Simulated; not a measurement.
# Fe8Na6, a composed functional: a self-consistent calculation at fixed positions

Program: an electronic-structure code (development build), plane waves with its own PAW datasets. The cell is a known structure type with other elements put in, then strained and with its atoms displaced. It was generated, and needn't be a real material.

## Input

Lengths are in Å, energies in eV and positions fractional. Keys for the starting density, mixing and convergence are left out.

```yaml
crystal:
  lattice:
    - [-3.813707, 3.814291, 3.908799]
    - [3.741283, -3.811665, 3.833749]
    - [3.97059, 3.968548, -3.906173]
  atoms:
    - { symbol: Fe, position: [0.173474, 0.169993, 0.163092] }
    - { symbol: Fe, position: [0.831185, 0.488845, 0.995165] }
    - { symbol: Fe, position: [0.496974, 0.005916, 0.336449] }
    - { symbol: Fe, position: [0.004937, 0.837053, 0.505943] }
    - { symbol: Fe, position: [0.332551, 0.496176, 0.006216] }
    - { symbol: Fe, position: [0.658074, 0.6554, 0.656986] }
    - { symbol: Fe, position: [0.001783, 0.331663, 0.498616] }
    - { symbol: Fe, position: [0.503056, 0.994165, 0.829444] }
    - { symbol: Na, position: [0.260937, 0.639996, 0.384546] }
    - { symbol: Na, position: [0.382705, 0.255884, 0.635045] }
    - { symbol: Na, position: [0.75233, 0.869409, 0.134726] }
    - { symbol: Na, position: [0.123351, 0.743989, 0.87639] }
    - { symbol: Na, position: [0.627665, 0.367952, 0.248756] }
    - { symbol: Na, position: [0.881787, 0.118617, 0.750318] }
kpoints:
  mp_grid: { grid: [4, 4, 3], shift: [0.0, 0.5, 0.5] }
magnetization:
  spin_polarized: false
scf:
  occupations: { method: cold, width: 0.013 }
  lower_state_search: "off"
hamiltonian:
  pseudopotentials: { kind: paw }
  xc: { exchange: rpbe, correlation: lyp }
basis:
  ecutwfc: 420
```

## Result

- Free energy: -44802.5614 eV per cell, -3200.1830 eV per atom (its zero depends on the PAW datasets)
- Energy extrapolated to zero smearing: -44802.5612 eV per cell
- Valence electrons: 182
- k-points at the start of the run: 24
- Spin: not polarised

Electrons near each atom are the smooth valence density's integral over a sphere (radii in Å: Fe 1.40, Na 1.40). The spheres may overlap, only waves up to 11 Å⁻¹ are summed, and the values aren't ionic charges.

| Atom | Electrons |
|---|---|
| Fe 1 | 15.24 |
| Fe 2 | 15.23 |
| Fe 3 | 15.24 |
| Fe 4 | 15.23 |
| Fe 5 | 15.24 |
| Fe 6 | 15.23 |
| Fe 7 | 15.22 |
| Fe 8 | 15.24 |
| Na 9 | 8.72 |
| Na 10 | 8.71 |
| Na 11 | 8.66 |
| Na 12 | 8.68 |
| Na 13 | 8.71 |
| Na 14 | 8.71 |

Long-wave Fourier components of the smooth valence density, as its integral over the cell times exp(-iG·r), in electrons:

| h k l | d, Å | Re | Im |
|---|---|---|---|
| 0 0 1 | 5.589 | -1.22 | 0.62 |
| 1 0 -1 | 5.513 | 1.21 | -1.08 |
| 1 0 0 | 5.490 | -1.62 | -1.04 |
| 0 1 -1 | 5.484 | -0.47 | -1.78 |
| 0 1 0 | 5.411 | -0.45 | -1.59 |
| 1 -1 0 | 5.367 | -0.15 | -0.53 |
| 1 -1 1 | 3.889 | -0.26 | 0.05 |
| 1 1 -1 | 3.871 | -1.97 | -0.35 |
| 1 -1 -1 | 3.853 | 0.05 | 0.27 |
| 0 1 -2 | 3.221 | -23.8 | -1.97 |
| 1 0 -2 | 3.217 | 23.9 | -0.46 |
| 1 0 1 | 3.203 | -20.5 | -0.73 |
| 1 1 -2 | 3.201 | 21.7 | -0.33 |
| 0 1 1 | 3.177 | -22.6 | -3.58 |

This state isn't known to be the ground state.
